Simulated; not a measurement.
# As6Hf2Si8, a composed functional: a self-consistent calculation at fixed positions

Program: an electronic-structure code (development build), plane waves with its own PAW datasets. The cell is a known structure type with other elements put in, at an estimated volume. It was generated, and needn't be a real material.

## Input

Lengths are in Å, energies in eV and positions fractional. Keys for the starting density, mixing and convergence are left out.

```yaml
crystal:
  lattice:
    - [8.948959, 0.0, 0.0]
    - [-4.47448, 7.750026, 0.0]
    - [0.0, 0.0, 4.13421]
  atoms:
    - { symbol: As, position: [0.0734, 0.3285, 0.25] }
    - { symbol: As, position: [0.7449, 0.0734, 0.75] }
    - { symbol: As, position: [0.6715, 0.7449, 0.25] }
    - { symbol: As, position: [0.9266, 0.6715, 0.75] }
    - { symbol: As, position: [0.2551, 0.9266, 0.25] }
    - { symbol: As, position: [0.3285, 0.2551, 0.75] }
    - { symbol: Hf, position: [0.3333, 0.6667, 0.75] }
    - { symbol: Hf, position: [0.6666, 0.3333, 0.25] }
    - { symbol: Si, position: [0.0, 0.0, 0.0] }
    - { symbol: Si, position: [0.0, 0.0, 0.5] }
    - { symbol: Si, position: [0.395, 0.439, 0.25] }
    - { symbol: Si, position: [0.956, 0.395, 0.75] }
    - { symbol: Si, position: [0.561, 0.956, 0.25] }
    - { symbol: Si, position: [0.605, 0.561, 0.75] }
    - { symbol: Si, position: [0.044, 0.605, 0.25] }
    - { symbol: Si, position: [0.439, 0.044, 0.75] }
kpoints:
  mp_grid: { grid: [3, 3, 4], shift: [0.0, 0.0, 0.0] }
magnetization:
  spin_polarized: false
scf:
  occupations: { method: fermi_dirac }
  lower_state_search: "off"
hamiltonian:
  pseudopotentials: { kind: paw }
  xc: { exchange: r2scan, correlation: pbesol }
basis:
  ecutwfc: 500
```

## Result

- Free energy: -65829.9338 eV per cell, -4114.3709 eV per atom (its zero depends on the PAW datasets)
- Energy extrapolated to zero smearing: -65829.7989 eV per cell
- Valence electrons: 174
- k-points at the start of the run: 15
- Spin: not polarised

Electrons near each atom are the smooth valence density's integral over a sphere (radii in Å: As 1.40, Hf 1.40, Si 1.40). The spheres may overlap, only waves up to 11 Å⁻¹ are summed, and the values aren't ionic charges.

| Atom | Electrons |
|---|---|
| As 1 | 14.15 |
| As 2 | 14.15 |
| As 3 | 14.15 |
| As 4 | 14.15 |
| As 5 | 14.15 |
| As 6 | 14.15 |
| Hf 7 | 23.69 |
| Hf 8 | 23.69 |
| Si 9 | 3.77 |
| Si 10 | 3.77 |
| Si 11 | 3.48 |
| Si 12 | 3.48 |
| Si 13 | 3.49 |
| Si 14 | 3.48 |
| Si 15 | 3.48 |
| Si 16 | 3.49 |

Long-wave Fourier components of the smooth valence density, as its integral over the cell times exp(-iG·r), in electrons:

| h k l | d, Å | Re | Im |
|---|---|---|---|
| 1 -1 0 | 7.750 | -11.6 | -0.01 |
| 0 1 0 | 7.750 | -11.6 | 0.00 |
| 1 0 0 | 7.750 | -11.6 | -0.01 |
| 1 -2 0 | 4.474 | 10.8 | 0.01 |
| 2 -1 0 | 4.474 | 10.8 | 0.03 |
| 1 1 0 | 4.474 | 10.8 | 0.01 |
| 2 -2 0 | 3.875 | -31.2 | -0.01 |
| 0 2 0 | 3.875 | -31.3 | 0.00 |
| 2 0 0 | 3.875 | -31.2 | -0.01 |
| 1 -1 1 | 3.648 | -19.1 | -0.01 |
| 1 -1 -1 | 3.648 | 19.1 | 0.01 |
| 0 1 1 | 3.648 | -19.1 | 0.00 |
| 0 1 -1 | 3.648 | 19.1 | 0.00 |
| 1 0 1 | 3.648 | 19.1 | 0.01 |

This state isn't known to be the ground state.
